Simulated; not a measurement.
# Ga2Mo6, PBE: a self-consistent calculation at fixed positions

Program: an electronic-structure code (development build), plane waves with its own PAW datasets. The cell is strained, with displaced atoms. It was generated, and needn't be a real material.

## Input

Lengths are in Å, energies in eV and positions fractional. Keys for the starting density, mixing and convergence are left out.

```yaml
crystal:
  lattice:
    - [4.89655, 0.002347, -0.024827]
    - [0.002347, 4.917109, 0.002877]
    - [-0.024827, 0.002877, 4.942013]
  atoms:
    - { symbol: Ga, position: [0.007485, 0.002162, 0.993761] }
    - { symbol: Ga, position: [0.500716, 0.500017, 0.499894] }
    - { symbol: Mo, position: [0.255154, 0.003159, 0.496589] }
    - { symbol: Mo, position: [0.497854, 0.745415, 0.002967] }
    - { symbol: Mo, position: [0.743993, 0.992904, 0.501824] }
    - { symbol: Mo, position: [0.495968, 0.244966, 0.000695] }
    - { symbol: Mo, position: [0.002806, 0.495625, 0.746612] }
    - { symbol: Mo, position: [0.997349, 0.519162, 0.260129] }
kpoints:
  mp_grid: { grid: [4, 4, 4], shift: [0.0, 0.0, 0.5] }
magnetization:
  spin_polarized: false
scf:
  occupations: { method: fermi_dirac }
  lower_state_search: "off"
hamiltonian:
  pseudopotentials: { kind: paw }
  xc: pbe
basis:
  ecutwfc: 420
```

## Result

- Free energy: -37303.1932 eV per cell, -4662.8992 eV per atom (its zero depends on the PAW datasets)
- Energy extrapolated to zero smearing: -37303.1256 eV per cell
- Valence electrons: 110
- k-points at the start of the run: 32
- Spin: not polarised

Electrons near each atom are the smooth valence density's integral over a sphere (radii in Å: Ga 1.40, Mo 1.40). The spheres may overlap, only waves up to 11 Å⁻¹ are summed, and the values aren't ionic charges.

| Atom | Electrons |
|---|---|
| Ga 1 | 12.61 |
| Ga 2 | 12.65 |
| Mo 3 | 12.98 |
| Mo 4 | 12.94 |
| Mo 5 | 12.97 |
| Mo 6 | 12.93 |
| Mo 7 | 12.94 |
| Mo 8 | 12.94 |

Long-wave Fourier components of the smooth valence density, as its integral over the cell times exp(-iG·r), in electrons:

| h k l | d, Å | Re | Im |
|---|---|---|---|
| 0 0 1 | 4.942 | -0.95 | 0.08 |
| 0 1 0 | 4.917 | 0.10 | 1.15 |
| 1 0 0 | 4.896 | -0.79 | -0.92 |
| 1 0 -1 | 3.496 | 1.65 | -1.49 |
| 0 1 1 | 3.488 | 4.08 | -0.20 |
| 0 1 -1 | 3.484 | 1.18 | -0.65 |
| 1 1 0 | 3.471 | 0.55 | 0.17 |
| 1 -1 0 | 3.468 | 1.98 | -1.19 |
| 1 0 1 | 3.461 | 1.76 | -0.24 |
| 1 -1 -1 | 2.849 | 2.19 | -0.47 |
| 1 1 -1 | 2.849 | 1.00 | -0.83 |
| 1 1 1 | 2.832 | 1.99 | -0.25 |
| 1 -1 1 | 2.828 | -0.71 | 0.07 |
| 0 0 2 | 2.471 | 28.4 | 1.00 |

This state isn't known to be the ground state.
